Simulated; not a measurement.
# In4Ho4, PBE +U: a self-consistent calculation at fixed positions

Program: an electronic-structure code (development build), plane waves with its own PAW datasets. The cell is a known structure type with other elements put in, at an estimated volume. It was generated, and needn't be a real material.

## Input

Lengths are in Å, energies in eV and positions fractional. Keys for the starting density, mixing and convergence are left out.

```yaml
crystal:
  lattice:
    - [6.55127897, -6.06654344, 0.0]
    - [2.18375966, 6.06654344, 0.0]
    - [0.0, 0.0, -4.63192079]
  atoms:
    - { symbol: In, position: [0.307, 0.079, 0.75] }
    - { symbol: In, position: [0.807, 0.579, 0.75] }
    - { symbol: In, position: [0.193, 0.421, 0.25] }
    - { symbol: In, position: [0.693, 0.921, 0.25] }
    - { symbol: Ho, position: [0.42, 0.74, 0.75], spin: 4.0 }
    - { symbol: Ho, position: [0.92, 0.24, 0.75], spin: 4.0 }
    - { symbol: Ho, position: [0.08, 0.76, 0.25], spin: 4.0 }
    - { symbol: Ho, position: [0.58, 0.26, 0.25], spin: 4.0 }
kpoints:
  mp_grid: { grid: [3, 3, 4], shift: [0.0, 0.5, 0.5] }
magnetization:
  spin_polarized: true
scf:
  occupations: { method: fermi_dirac }
hamiltonian:
  pseudopotentials: { kind: paw }
  xc: pbe
  hubbard:
    projectors: all-electron-ortho-atomic
    sites: [{ species: Ho, l: f, u_eff: 7.37 }]
basis:
  ecutwfc: 420
```

## Result

- Free energy: -67666.5362 eV per cell, -8458.3170 eV per atom (its zero depends on the PAW datasets)
- Energy extrapolated to zero smearing: -67666.4073 eV per cell
- Valence electrons: 136
- k-points at the start of the run: 10
- Spin: collinear
- Total spin moment of the cell: about 17.3 μB

Electrons near each atom are the smooth valence density's integral over a sphere (radii in Å: In 1.40, Ho 1.40). The spheres may overlap, only waves up to 11 Å⁻¹ are summed, and the values aren't ionic charges. The spin moments are the program's own, from other spheres that don't overlap.

| Atom | Electrons | Spin moment, μB |
|---|---|---|
| In 1 | 11.55 | 0.01 |
| In 2 | 11.55 | 0.01 |
| In 3 | 11.55 | 0.01 |
| In 4 | 11.55 | 0.01 |
| Ho 5 | 18.69 | 4.09 |
| Ho 6 | 18.69 | 4.09 |
| Ho 7 | 18.69 | 4.09 |
| Ho 8 | 18.69 | 4.09 |

Long-wave Fourier components of the smooth valence density, as the integral over the cell of the density times exp(-iG·r), in electrons:

| h k l | d, Å | Re | Im |
|---|---|---|---|
| 1 -1 0 | 6.066 | -25.2 | 0.00 |
| 1 1 0 | 4.109 | 5.46 | 0.00 |
| 2 0 0 | 4.109 | 5.47 | 0.00 |
| 1 -1 1 | 3.682 | -19.4 | 0.00 |
| 1 -1 -1 | 3.682 | 19.4 | 0.00 |
| 1 1 1 | 3.074 | 65.8 | 0.00 |
| 1 1 -1 | 3.074 | -65.8 | 0.00 |
| 2 0 1 | 3.074 | -65.8 | 0.00 |
| 2 0 -1 | 3.074 | 65.8 | 0.00 |
| 2 -2 0 | 3.033 | -63.5 | 0.00 |
| 0 2 0 | 2.967 | -36.0 | 0.00 |
| 3 -1 0 | 2.967 | -36.0 | 0.00 |
| 2 -2 1 | 2.538 | 43.0 | 0.00 |
| 2 -2 -1 | 2.538 | -43.0 | 0.00 |

This state isn't known to be the ground state. An open f shell has many self-consistent states, and a run often ends in a higher one.
